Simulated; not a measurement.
# Ba4Si2C2N2, r2SCAN: a self-consistent calculation at fixed positions

Program: an electronic-structure code (development build), plane waves with its own PAW datasets. The cell is a known structure type with other elements put in, at an estimated volume. It was generated, and needn't be a real material.

## Input

Lengths are in Å, energies in eV and positions fractional. Keys for the starting density, mixing and convergence are left out.

```yaml
crystal:
  lattice:
    - [7.064812, 0.0, 0.0]
    - [0.0, 4.103029, 0.0]
    - [-2.93581, 0.0, 8.589481]
  atoms:
    - { symbol: Ba, position: [0.7962, 0.25, 0.0384] }
    - { symbol: Ba, position: [0.2038, 0.75, 0.9616] }
    - { symbol: Ba, position: [0.8108, 0.25, 0.6173] }
    - { symbol: Ba, position: [0.1892, 0.75, 0.3827] }
    - { symbol: Si, position: [0.3403, 0.25, 0.7034] }
    - { symbol: Si, position: [0.6597, 0.75, 0.2966] }
    - { symbol: C, position: [0.4609, 0.25, 0.2464] }
    - { symbol: C, position: [0.5391, 0.75, 0.7536] }
    - { symbol: "N", position: [0.185, 0.25, 0.174] }
    - { symbol: "N", position: [0.815, 0.75, 0.826] }
kpoints:
  mp_grid: { grid: [3, 5, 2], shift: [0.0, 0.5, 0.5] }
magnetization:
  spin_polarized: false
scf:
  occupations: { method: fermi_dirac }
  lower_state_search: "off"
hamiltonian:
  pseudopotentials: { kind: paw }
  xc: r2scan
basis:
  ecutwfc: 500
```

## Result

- Free energy: -26406.6674 eV per cell, -2640.6667 eV per atom (its zero depends on the PAW datasets)
- Energy extrapolated to zero smearing: -26406.5962 eV per cell
- Valence electrons: 66
- k-points at the start of the run: 9
- Spin: not polarised

Electrons near each atom are the smooth valence density's integral over a sphere (radii in Å: Ba 1.40, Si 1.40, C 1.06, N 1.02). The spheres may overlap, only waves up to 11 Å⁻¹ are summed, and the values aren't ionic charges.

| Atom | Electrons |
|---|---|
| Ba 1 | 7.41 |
| Ba 2 | 7.41 |
| Ba 3 | 7.38 |
| Ba 4 | 7.38 |
| Si 5 | 2.96 |
| Si 6 | 2.96 |
| C 7 | 3.25 |
| C 8 | 3.25 |
| N 9 | 4.66 |
| N 10 | 4.66 |

Long-wave Fourier components of the smooth valence density, as its integral over the cell times exp(-iG·r), in electrons:

| h k l | d, Å | Re | Im |
|---|---|---|---|
| 0 0 1 | 8.589 | 6.61 | 0.00 |
| 1 0 0 | 6.685 | 3.43 | 0.00 |
| 1 0 -1 | 6.367 | 13.1 | 0.00 |
| 1 0 1 | 4.603 | -7.29 | 0.00 |
| 1 0 -2 | 4.301 | 2.15 | 0.00 |
| 0 0 2 | 4.295 | -3.47 | 0.00 |
| 0 1 1 | 3.702 | -5.21 | 0.00 |
| 0 1 -1 | 3.702 | 5.21 | 0.00 |
| 2 0 -1 | 3.524 | 4.14 | 0.00 |
| 1 1 0 | 3.497 | 5.38 | 0.00 |
| 1 -1 0 | 3.497 | -5.38 | 0.00 |
| 1 1 -1 | 3.449 | -2.75 | 0.00 |
| 1 -1 -1 | 3.449 | 2.75 | 0.00 |
| 2 0 0 | 3.343 | -14.7 | 0.00 |

This state isn't known to be the ground state.
